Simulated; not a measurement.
# Ni2Cr4O8, PBE +U: a self-consistent calculation at fixed positions

Program: an electronic-structure code (development build), plane waves with its own PAW datasets. The cell matches entry 2009226 of the Crystallography Open Database, at 1.016 times its volume per atom.

## Input

Lengths are in Å, energies in eV and positions fractional. Keys for the starting density, mixing and convergence are left out.

```yaml
crystal:
  lattice:
    - [0.0, 4.17597403, 4.17597403]
    - [4.17597403, 0.0, 4.17597403]
    - [4.17597403, 4.17597403, 0.0]
  atoms:
    - { symbol: Ni, position: [0.375, 0.375, 0.375] }
    - { symbol: Ni, position: [0.625, 0.625, 0.625] }
    - { symbol: Cr, position: [0.0, 0.0, 0.5] }
    - { symbol: Cr, position: [0.0, 0.5, 0.0] }
    - { symbol: Cr, position: [0.0, 0.0, 0.0] }
    - { symbol: Cr, position: [0.5, 0.0, 0.0] }
    - { symbol: O, position: [0.2386, 0.2385, 0.2385] }
    - { symbol: O, position: [0.2156, 0.7615, 0.7614] }
    - { symbol: O, position: [0.2385, 0.2386, 0.7844] }
    - { symbol: O, position: [0.7615, 0.2156, 0.7615] }
    - { symbol: O, position: [0.7844, 0.2385, 0.2385] }
    - { symbol: O, position: [0.7615, 0.7614, 0.7615] }
    - { symbol: O, position: [0.2385, 0.7844, 0.2386] }
    - { symbol: O, position: [0.7614, 0.7615, 0.2156] }
kpoints:
  mp_grid: { grid: [4, 4, 4], shift: [0.0, 0.0, 0.0] }
magnetization:
  spin_polarized: true
scf:
  occupations: { method: fermi_dirac }
hamiltonian:
  pseudopotentials: { kind: paw }
  xc: pbe
  hubbard:
    projectors: all-electron-ortho-atomic
    sites:
      - { species: Cr, l: d, u_eff: 1.48 }
      - { species: Ni, l: d, u_eff: 3.77 }
basis:
  ecutwfc: 420
```

## Result

- Free energy: -29727.0637 eV per cell, -2123.3617 eV per atom (its zero depends on the PAW datasets)
- Energy extrapolated to zero smearing: -29727.0630 eV per cell
- Valence electrons: 140
- k-points at the start of the run: 36 (the crystal's symmetry wasn't imposed)
- Spin: collinear
- Total spin moment of the cell: about -2.0 μB

Electrons near each atom are the smooth valence density's integral over a sphere (radii in Å: Ni 1.38, Cr 1.40, O 0.95). The spheres may overlap, only waves up to 11 Å⁻¹ are summed, and the values aren't ionic charges. The spin moments are the program's own, from other spheres that don't overlap.

| Atom | Electrons | Spin moment, μB |
|---|---|---|
| Ni 1 | 17.59 | 1.59 |
| Ni 2 | 17.59 | 1.59 |
| Cr 3 | 14.05 | 2.38 |
| Cr 4 | 14.05 | -2.38 |
| Cr 5 | 14.04 | -2.38 |
| Cr 6 | 14.05 | -2.40 |
| O 7 | 5.76 | 0.02 |
| O 8 | 5.76 | 0.05 |
| O 9 | 5.75 | 0.05 |
| O 10 | 5.76 | 0.02 |
| O 11 | 5.76 | 0.05 |
| O 12 | 5.76 | 0.05 |
| O 13 | 5.76 | 0.05 |
| O 14 | 5.75 | 0.05 |

Long-wave Fourier components of the smooth valence density, as its integral over the cell times exp(-iG·r), in electrons:

| h k l | d, Å | Re | Im |
|---|---|---|---|
| 0 0 1 | 4.822 | 5.57 | 0.00 |
| 0 1 0 | 4.822 | 5.60 | 0.01 |
| 1 0 0 | 4.822 | 5.56 | 0.00 |
| 1 1 1 | 4.822 | -5.60 | -0.01 |
| 1 0 1 | 4.176 | 0.02 | 0.01 |
| 0 1 -1 | 2.953 | 27.4 | -0.04 |
| 1 0 -1 | 2.953 | 27.4 | 0.00 |
| 1 1 2 | 2.953 | -27.4 | 0.04 |
| 1 2 1 | 2.953 | -27.3 | 0.08 |
| 1 -1 0 | 2.953 | 27.4 | 0.04 |
| 2 1 1 | 2.953 | -27.4 | 0.04 |
| 0 1 2 | 2.518 | 32.7 | 0.00 |
| 0 2 1 | 2.518 | 32.6 | -0.06 |
| 1 0 2 | 2.518 | 32.6 | 0.00 |

This state isn't known to be the ground state.
